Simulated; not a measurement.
# Bi2Pt2Zn2, PBE with spin-orbit coupling: a self-consistent calculation at fixed positions

Program: an electronic-structure code (development build), plane waves with its own PAW datasets. The cell is a known structure type with other elements put in, at an estimated volume. It was generated, and needn't be a real material.

## Input

Lengths are in Å, energies in eV and positions fractional. Keys for the starting density, mixing and convergence are left out.

```yaml
crystal:
  lattice:
    - [3.666916, 0.0, 0.0]
    - [0.0, 3.666916, 0.0]
    - [0.0, 0.0, 8.405155]
  atoms:
    - { symbol: Bi, position: [0.25, 0.25, 0.13358] }
    - { symbol: Bi, position: [0.75, 0.75, 0.86642] }
    - { symbol: Pt, position: [0.25, 0.75, 0.0] }
    - { symbol: Pt, position: [0.75, 0.25, 0.0] }
    - { symbol: Zn, position: [0.25, 0.25, 0.66586] }
    - { symbol: Zn, position: [0.75, 0.75, 0.33414] }
kpoints:
  mp_grid: { grid: [5, 5, 2], shift: [0.5, 0.5, 0.5] }
magnetization:
  noncollinear: true
  spin_orbit: true
scf:
  occupations: { method: fermi_dirac, width: 0.0207 }
hamiltonian:
  pseudopotentials: { kind: paw_fr }
  xc: pbe
basis:
  ecutwfc: 420
```

## Result

- Free energy: -56599.1888 eV per cell, -9433.1981 eV per atom (its zero depends on the PAW datasets)
- Energy extrapolated to zero smearing: -56599.1856 eV per cell
- Valence electrons: 90
- k-points at the start of the run: 6
- Spin: spinor wavefunctions, with every site's spin moment under 0.01 μB

Electrons near each atom are the smooth valence density's integral over a sphere (radii in Å: Bi 1.40, Pt 1.40, Zn 1.40). The spheres may overlap, only waves up to 11 Å⁻¹ are summed, and the values aren't ionic charges.

| Atom | Electrons |
|---|---|
| Bi 1 | 15.10 |
| Bi 2 | 15.10 |
| Pt 3 | 19.41 |
| Pt 4 | 19.41 |
| Zn 5 | 11.02 |
| Zn 6 | 11.02 |

Long-wave Fourier components of the smooth valence density, as its integral over the cell times exp(-iG·r), in electrons:

| h k l | d, Å | Re | Im |
|---|---|---|---|
| 0 0 1 | 8.405 | 40.2 | 0.00 |
| 0 0 2 | 4.203 | 15.6 | 0.00 |
| 0 1 1 | 3.361 | 2.26 | 0.00 |
| 0 1 -1 | 3.361 | -2.26 | 0.00 |
| 1 0 1 | 3.361 | 2.26 | 0.00 |
| 1 0 -1 | 3.361 | -2.26 | 0.00 |
| 0 0 3 | 2.802 | 24.8 | 0.00 |
| 0 1 2 | 2.763 | -28.3 | 0.00 |
| 0 1 -2 | 2.763 | 28.3 | 0.00 |
| 1 0 2 | 2.763 | -28.3 | 0.00 |
| 1 0 -2 | 2.763 | 28.3 | 0.00 |
| 1 1 0 | 2.593 | -9.84 | 0.00 |
| 1 -1 0 | 2.593 | 9.84 | 0.00 |
| 1 1 1 | 2.478 | 17.1 | 0.00 |

This state isn't known to be the ground state.
